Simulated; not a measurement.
# F6PdZn, r2SCAN: a self-consistent calculation at fixed positions

Program: an electronic-structure code (development build), plane waves with its own PAW datasets. The cell is strained, with displaced atoms. It was generated, and needn't be a real material.

## Input

Lengths are in Å, energies in eV and positions fractional. Keys for the starting density, mixing and convergence are left out.

```yaml
crystal:
  lattice:
    - [2.588537, 4.422705, 0.078006]
    - [-2.523918, 4.385398, -0.051741]
    - [0.098072, -2.922055, 4.575753]
  atoms:
    - { symbol: F, position: [0.249394, 0.599564, 0.755968] }
    - { symbol: F, position: [0.865346, 0.288053, 0.798033] }
    - { symbol: F, position: [0.609713, 0.919099, 0.762557] }
    - { symbol: F, position: [0.764466, 0.42079, 0.242871] }
    - { symbol: F, position: [0.108342, 0.763277, 0.228466] }
    - { symbol: F, position: [0.345003, 0.084427, 0.216921] }
    - { symbol: Pd, position: [0.008778, 0.970033, 0.001906] }
    - { symbol: Zn, position: [0.488877, 0.503382, 0.506409] }
kpoints:
  mp_grid: { grid: [4, 4, 4], shift: [0.0, 0.0, 0.5] }
magnetization:
  spin_polarized: false
scf:
  occupations: { method: gaussian, width: 0.0841 }
  lower_state_search: "off"
hamiltonian:
  pseudopotentials: { kind: paw }
  xc: r2scan
total_charge: 2
basis:
  ecutwfc: 500
```

## Result

- Free energy: -15169.7685 eV per cell, -1896.2211 eV per atom (its zero depends on the PAW datasets)
- Energy extrapolated to zero smearing: -15169.7403 eV per cell
- Valence electrons: 70
- k-points at the start of the run: 32
- Spin: not polarised

Electrons near each atom are the smooth valence density's integral over a sphere (radii in Å: F 0.96, Pd 1.40, Zn 1.40). The spheres may overlap, only waves up to 11 Å⁻¹ are summed, and the values aren't ionic charges.

| Atom | Electrons |
|---|---|
| F 1 | 6.61 |
| F 2 | 6.53 |
| F 3 | 6.55 |
| F 4 | 6.49 |
| F 5 | 6.68 |
| F 6 | 6.63 |
| Pd 7 | 18.04 |
| Zn 8 | 10.88 |

Long-wave Fourier components of the smooth valence density, as its integral over the cell times exp(-iG·r), in electrons:

| h k l | d, Å | Re | Im |
|---|---|---|---|
| 0 0 1 | 4.580 | 9.40 | 0.18 |
| 1 0 0 | 4.290 | 5.42 | -1.84 |
| 1 1 -1 | 4.187 | 9.33 | 0.00 |
| 0 1 0 | 4.133 | 3.15 | 3.37 |
| 0 1 -1 | 3.771 | 23.0 | 2.70 |
| 1 1 0 | 3.717 | 23.7 | -0.60 |
| 1 0 -1 | 3.654 | 26.8 | 3.17 |
| 1 0 1 | 2.783 | 15.0 | -2.66 |
| 1 1 -2 | 2.701 | 14.7 | 2.33 |
| 0 1 1 | 2.653 | 17.6 | -0.90 |
| 2 1 -1 | 2.561 | 6.22 | 1.05 |
| 1 -1 0 | 2.554 | 2.42 | -3.81 |
| 1 2 -1 | 2.530 | 1.57 | 5.46 |
| 0 1 -2 | 2.374 | 0.14 | 1.76 |

This state isn't known to be the ground state.
